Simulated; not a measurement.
# Ta2La3S6, r2SCAN +U: a self-consistent calculation at fixed positions

Program: an electronic-structure code (development build), plane waves with its own PAW datasets. The cell is a known structure type with other elements put in, at an estimated volume. It was generated, and needn't be a real material.

## Input

Lengths are in Å, energies in eV and positions fractional. Keys for the starting density, mixing and convergence are left out.

```yaml
crystal:
  lattice:
    - [0.0, 4.557974, 0.0]
    - [4.557974, 0.0, 0.0]
    - [2.278987, 2.278987, -11.458585]
  atoms:
    - { symbol: Ta, position: [0.39941, 0.39941, 0.20118] }
    - { symbol: Ta, position: [0.60059, 0.60059, 0.79882] }
    - { symbol: La, position: [0.0, 0.0, 0.0] }
    - { symbol: La, position: [0.81779, 0.81779, 0.36442] }
    - { symbol: La, position: [0.18221, 0.18221, 0.63558] }
    - { symbol: S, position: [0.3034, 0.3034, 0.3932] }
    - { symbol: S, position: [0.6966, 0.6966, 0.6068] }
    - { symbol: S, position: [0.9132, 0.4132, 0.1736] }
    - { symbol: S, position: [0.4132, 0.9132, 0.1736] }
    - { symbol: S, position: [0.0868, 0.5868, 0.8264] }
    - { symbol: S, position: [0.5868, 0.0868, 0.8264] }
kpoints:
  mp_grid: { grid: [4, 4, 2], shift: [0.0, 0.0, 0.5] }
magnetization:
  spin_polarized: false
scf:
  occupations: { method: fermi_dirac }
  lower_state_search: "off"
hamiltonian:
  pseudopotentials: { kind: paw }
  xc: r2scan
  hubbard:
    projectors: all-electron-ortho-atomic
    sites: [{ species: Ta, l: d, u_eff: 5.27 }]
basis:
  ecutwfc: 500
```

## Result

- Free energy: -44121.2249 eV per cell, -4011.0204 eV per atom (its zero depends on the PAW datasets)
- Energy extrapolated to zero smearing: -44121.1093 eV per cell
- Valence electrons: 95
- k-points at the start of the run: 10
- Spin: not polarised

Electrons near each atom are the smooth valence density's integral over a sphere (radii in Å: Ta 1.40, La 1.40, S 1.32). The spheres may overlap, only waves up to 11 Å⁻¹ are summed, and the values aren't ionic charges.

| Atom | Electrons |
|---|---|
| Ta 1 | 11.86 |
| Ta 2 | 11.86 |
| La 3 | 8.19 |
| La 4 | 8.16 |
| La 5 | 8.16 |
| S 6 | 5.64 |
| S 7 | 5.64 |
| S 8 | 5.78 |
| S 9 | 5.78 |
| S 10 | 5.78 |
| S 11 | 5.78 |

Eigenvalues of the Hubbard occupation matrices (for one spin):

- Ta 1 5d: 0.37 0.41 0.43 0.43 0.46
- Ta 2 5d: 0.37 0.41 0.43 0.43 0.46

Long-wave Fourier components of the smooth valence density, as its integral over the cell times exp(-iG·r), in electrons:

| h k l | d, Å | Re | Im |
|---|---|---|---|
| 0 0 1 | 11.459 | 5.84 | 0.00 |
| 0 0 2 | 5.729 | -20.3 | 0.00 |
| 0 1 0 | 4.470 | -5.73 | 0.00 |
| 0 1 1 | 4.470 | -5.73 | 0.00 |
| 1 0 0 | 4.470 | -5.73 | 0.00 |
| 1 0 1 | 4.470 | -5.73 | 0.00 |
| 0 1 -1 | 3.914 | 6.59 | 0.00 |
| 1 0 -1 | 3.914 | 6.59 | 0.00 |
| 0 1 2 | 3.914 | 6.59 | 0.00 |
| 1 0 2 | 3.914 | 6.59 | 0.00 |
| 0 0 3 | 3.820 | -9.85 | 0.00 |
| 0 1 3 | 3.232 | 20.4 | 0.00 |
| 0 1 -2 | 3.232 | 20.4 | 0.00 |
| 1 0 3 | 3.232 | 20.4 | 0.00 |

A later search on this cell and these settings reached a state 3.3 meV per atom lower, so the state above isn't the ground state.
